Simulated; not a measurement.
# Ga4, PBE: a self-consistent calculation at fixed positions

Program: an electronic-structure code (development build), plane waves with its own PAW datasets. The system is an isolated atom, molecule or cluster in a periodic box.

## Input

Lengths are in Å, energies in eV and positions fractional. Keys for the starting density, mixing and convergence are left out.

```yaml
crystal:
  lattice:
    - [14.297044, 0.0, 0.0]
    - [0.0, 13.290355, 0.0]
    - [0.0, 0.0, 13.862287]
  atoms:
    - { symbol: Ga, position: [0.372186939, 0.546126533, 0.383859675] }
    - { symbol: Ga, position: [0.627813061, 0.400378533, 0.400173516] }
    - { symbol: Ga, position: [0.515464503, 0.513734662, 0.469454449] }
    - { symbol: Ga, position: [0.540585318, 0.599621467, 0.616140325] }
kpoints:
  mp_grid: { grid: [1, 1, 1], shift: [0.0, 0.0, 0.0] }
magnetization:
  spin_polarized: false
scf:
  occupations: { method: fermi_dirac, width: 0.0141 }
  lower_state_search: "off"
hamiltonian:
  pseudopotentials: { kind: paw }
  xc: pbe
basis:
  ecutwfc: 420
```

## Result

- Free energy: -15126.1303 eV per cell, -3781.5326 eV per atom (its zero depends on the PAW datasets)
- Energy extrapolated to zero smearing: -15126.1049 eV per cell
- Valence electrons: 52
- k-points at the start of the run: 1
- Spin: not polarised

Electrons near each atom are the smooth valence density's integral over a sphere (radii in Å: Ga 1.40). The spheres may overlap, only waves up to 11 Å⁻¹ are summed, and the values aren't ionic charges.

| Atom | Electrons |
|---|---|
| Ga 1 | 11.64 |
| Ga 2 | 11.65 |
| Ga 3 | 12.13 |
| Ga 4 | 11.66 |

Long-wave Fourier components of the smooth valence density, as its integral over the cell times exp(-iG·r), in electrons:

| h k l | d, Å | Re | Im |
|---|---|---|---|
| 1 0 0 | 14.297 | -42.6 | 4.45 |
| 0 0 1 | 13.862 | -41.7 | -9.88 |
| 0 1 0 | 13.290 | -45.3 | 4.72 |
| 1 0 1 | 9.952 | 32.1 | 1.06 |
| 1 0 -1 | 9.952 | 37.1 | -9.26 |
| 1 1 0 | 9.734 | 43.1 | -7.93 |
| 1 -1 0 | 9.734 | 31.5 | 3.11 |
| 0 1 1 | 9.594 | 30.2 | 6.26 |
| 0 1 -1 | 9.594 | 43.1 | -12.7 |
| 1 1 1 | 7.966 | -26.6 | -4.76 |
| 1 1 -1 | 7.966 | -43.5 | 17.6 |
| 1 -1 1 | 7.966 | -28.8 | -0.95 |
| 1 -1 -1 | 7.966 | -23.3 | -1.95 |
| 2 0 0 | 7.149 | 21.5 | -8.19 |

This state isn't known to be the ground state.
